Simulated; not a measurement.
# Sn4Ce2Li2, PBE: a self-consistent calculation at fixed positions

Program: an electronic-structure code (development build), plane waves with its own PAW datasets. The cell is a slab in vacuum. It was generated, and needn't be a real material.

## Input

Lengths are in Å, energies in eV and positions fractional. Keys for the starting density, mixing and convergence are left out.

```yaml
crystal:
  lattice:
    - [9.066914, 0.0, 0.0]
    - [1.043274, -4.263116, 0.0]
    - [0.0, 0.0, 13.619848]
  atoms:
    - { symbol: Sn, position: [0.092444, 0.464696, 0.081634] }
    - { symbol: Sn, position: [0.929345, 0.514794, 0.232565] }
    - { symbol: Ce, position: [0.788022, 0.098027, 0.085953] }
    - { symbol: Ce, position: [0.209622, 0.918417, 0.236306] }
    - { symbol: Sn, position: [0.490572, 0.717998, 0.081693] }
    - { symbol: Sn, position: [0.532522, 0.250101, 0.239829] }
    - { symbol: Li, position: [0.354145, 0.321311, 0.073899] }
    - { symbol: Li, position: [0.641844, 0.693439, 0.245498] }
kpoints:
  mp_grid: { grid: [2, 4, 1], shift: [0.0, 0.0, 0.0] }
magnetization:
  spin_polarized: false
scf:
  occupations: { method: fermi_dirac }
  lower_state_search: "off"
hamiltonian:
  pseudopotentials: { kind: paw }
  xc: pbe
basis:
  ecutwfc: 420
```

## Result

- Free energy: -37656.4741 eV per cell, -4707.0593 eV per atom (its zero depends on the PAW datasets)
- Energy extrapolated to zero smearing: -37656.2100 eV per cell
- Valence electrons: 86
- k-points at the start of the run: 6
- Spin: not polarised

Electrons near each atom are the smooth valence density's integral over a sphere (radii in Å: Sn 1.40, Ce 1.40, Li 1.40). The spheres may overlap, only waves up to 11 Å⁻¹ are summed, and the values aren't ionic charges.

| Atom | Electrons |
|---|---|
| Sn 1 | 12.47 |
| Sn 2 | 12.47 |
| Ce 3 | 9.31 |
| Ce 4 | 9.30 |
| Sn 5 | 12.36 |
| Sn 6 | 12.37 |
| Li 7 | 3.22 |
| Li 8 | 3.21 |

Long-wave Fourier components of the smooth valence density, as the integral over the cell of the density times exp(-iG·r), in electrons:

| h k l | d, Å | Re | Im |
|---|---|---|---|
| 0 0 1 | 13.620 | 39.4 | -61.7 |
| 1 0 0 | 8.807 | -1.36 | 0.31 |
| 1 0 1 | 7.396 | 0.25 | 0.17 |
| 1 0 -1 | 7.396 | -1.40 | -1.20 |
| 0 0 2 | 6.810 | -17.7 | -38.2 |
| 1 0 2 | 5.387 | -0.68 | -2.05 |
| 1 0 -2 | 5.387 | -0.26 | -1.85 |
| 0 0 3 | 4.540 | -7.38 | -1.02 |
| 2 0 0 | 4.404 | 17.3 | -4.71 |
| 0 1 0 | 4.263 | -12.6 | -2.10 |
| 1 1 0 | 4.254 | -6.76 | -0.16 |
| 2 0 1 | 4.190 | 4.40 | -15.5 |
| 2 0 -1 | 4.190 | 10.4 | 10.4 |
| 0 1 1 | 4.069 | -10.3 | 10.0 |

This state isn't known to be the ground state. Spin polarisation was switched off, and a magnetic state may lie much lower.
